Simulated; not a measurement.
# Ge5CoHo, PBE: a self-consistent calculation at fixed positions

Program: an electronic-structure code (development build), plane waves with its own PAW datasets. The cell is disordered. It was generated, and needn't be a real material.

## Input

Lengths are in Å, energies in eV and positions fractional. Keys for the starting density, mixing and convergence are left out.

```yaml
crystal:
  lattice:
    - [6.35622, 0.248758, 0.164535]
    - [0.863723, 4.1192, 0.529482]
    - [-0.217545, 1.242023, 5.286283]
  atoms:
    - { symbol: Ge, position: [0.56463, 0.571263, 0.078256] }
    - { symbol: Ge, position: [0.758858, 0.963555, 0.173851] }
    - { symbol: Ge, position: [0.293162, 0.787635, 0.339213] }
    - { symbol: Ge, position: [0.086077, 0.39125, 0.27227] }
    - { symbol: Co, position: [0.251742, 0.940138, 0.746181] }
    - { symbol: Ge, position: [0.570752, 0.230026, 0.588138] }
    - { symbol: Ho, position: [0.91046, 0.563792, 0.727351] }
kpoints:
  mp_grid: { grid: [3, 5, 4], shift: [0.5, 0.5, 0.5] }
magnetization:
  spin_polarized: false
scf:
  occupations: { method: fermi_dirac }
  lower_state_search: "off"
hamiltonian:
  pseudopotentials: { kind: paw }
  xc: pbe
basis:
  ecutwfc: 420
```

## Result

- Free energy: -37916.5236 eV per cell, -5416.6462 eV per atom (its zero depends on the PAW datasets)
- Energy extrapolated to zero smearing: -37916.1412 eV per cell
- Valence electrons: 108
- k-points at the start of the run: 30
- Spin: not polarised

Electrons near each atom are the smooth valence density's integral over a sphere (radii in Å: Ge 1.40, Co 1.39, Ho 1.40). The spheres may overlap, only waves up to 11 Å⁻¹ are summed, and the values aren't ionic charges.

| Atom | Electrons |
|---|---|
| Ge 1 | 13.18 |
| Ge 2 | 13.01 |
| Ge 3 | 13.11 |
| Ge 4 | 13.01 |
| Co 5 | 16.47 |
| Ge 6 | 12.91 |
| Ho 7 | 19.01 |

Long-wave Fourier components of the smooth valence density, as its integral over the cell times exp(-iG·r), in electrons:

| h k l | d, Å | Re | Im |
|---|---|---|---|
| 1 0 0 | 6.141 | 0.71 | -1.49 |
| 0 0 1 | 5.096 | -5.03 | 0.47 |
| 1 0 -1 | 4.122 | -2.35 | 5.26 |
| 0 1 0 | 3.857 | -5.15 | 11.4 |
| 0 1 1 | 3.769 | -2.31 | 9.70 |
| 1 0 1 | 3.749 | -1.21 | 15.3 |
| 1 1 0 | 3.736 | -2.96 | -9.51 |
| 1 1 1 | 3.515 | 10.5 | -14.3 |
| 2 0 0 | 3.071 | -7.45 | -4.41 |
| 1 -1 -1 | 2.977 | -23.5 | 22.5 |
| 1 -1 0 | 2.938 | -18.0 | -11.6 |
| 2 1 0 | 2.783 | -54.4 | -14.6 |
| 2 0 -1 | 2.750 | 13.8 | -6.29 |
| 1 1 -1 | 2.679 | -7.48 | -0.40 |

This state isn't known to be the ground state.
